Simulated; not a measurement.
# Ba2CuWO6, a composed functional: a self-consistent calculation at fixed positions

Program: an electronic-structure code (development build), plane waves with its own PAW datasets. The cell is strained, with displaced atoms. It was generated, and needn't be a real material.

## Input

Lengths are in Å, energies in eV and positions fractional. Keys for the starting density, mixing and convergence are left out.

```yaml
crystal:
  lattice:
    - [-0.018452, 5.391377, -0.103068]
    - [5.471233, -0.018452, -0.135608]
    - [2.831631, 2.76645, -4.414107]
  atoms:
    - { symbol: Ba, position: [0.749969, 0.257127, 0.485154] }
    - { symbol: Ba, position: [0.227207, 0.737301, 0.504705] }
    - { symbol: Cu, position: [0.030393, 0.047724, 0.981145] }
    - { symbol: W, position: [0.535829, 0.507153, 0.010635] }
    - { symbol: O, position: [0.278193, 0.304504, 0.968054] }
    - { symbol: O, position: [0.258608, 0.742352, 0.015919] }
    - { symbol: O, position: [0.746404, 0.745697, 0.03637] }
    - { symbol: O, position: [0.751787, 0.250213, 0.980093] }
    - { symbol: O, position: [0.321001, 0.288965, 0.418294] }
    - { symbol: O, position: [0.69498, 0.713083, 0.592345] }
kpoints:
  mp_grid: { grid: [4, 4, 4], shift: [0.0, 0.5, 0.5] }
magnetization:
  spin_polarized: false
scf:
  occupations: { method: fermi_dirac }
  lower_state_search: "off"
hamiltonian:
  pseudopotentials: { kind: paw }
  xc: { exchange: { rpw86: 0.27, b88: 0.73 }, correlation: lyp }
basis:
  ecutwfc: 420
```

## Result

- Free energy: -32440.9954 eV per cell, -3244.0995 eV per atom (its zero depends on the PAW datasets)
- Energy extrapolated to zero smearing: -32440.9502 eV per cell
- Valence electrons: 89
- k-points at the start of the run: 32
- Spin: not polarised

Electrons near each atom are the smooth valence density's integral over a sphere (radii in Å: Ba 1.40, Cu 1.40, W 1.40, O 0.95). The spheres may overlap, only waves up to 11 Å⁻¹ are summed, and the values aren't ionic charges.

| Atom | Electrons |
|---|---|
| Ba 1 | 7.47 |
| Ba 2 | 7.48 |
| Cu 3 | 19.09 |
| W 4 | 14.34 |
| O 5 | 5.79 |
| O 6 | 5.74 |
| O 7 | 5.82 |
| O 8 | 5.85 |
| O 9 | 5.92 |
| O 10 | 5.84 |

Long-wave Fourier components of the smooth valence density, as its integral over the cell times exp(-iG·r), in electrons:

| h k l | d, Å | Re | Im |
|---|---|---|---|
| 0 1 1 | 4.717 | 4.29 | -1.79 |
| 1 0 1 | 4.643 | 4.98 | 1.58 |
| 0 1 0 | 4.510 | 0.39 | -4.07 |
| 1 0 0 | 4.487 | 1.98 | -0.63 |
| 0 0 1 | 4.288 | 26.4 | 1.22 |
| 1 -1 0 | 3.853 | 24.6 | 0.52 |
| 1 1 1 | 3.822 | 23.7 | -8.31 |
| 1 1 2 | 2.945 | 19.0 | -1.93 |
| 1 -1 -1 | 2.877 | 20.4 | 0.72 |
| 1 -1 1 | 2.855 | 18.1 | 3.63 |
| 1 1 0 | 2.770 | 18.0 | -5.59 |
| 0 2 1 | 2.733 | 16.4 | -5.25 |
| 2 0 1 | 2.694 | 15.8 | -5.06 |
| 0 1 2 | 2.587 | 17.5 | -0.48 |

This state isn't known to be the ground state.
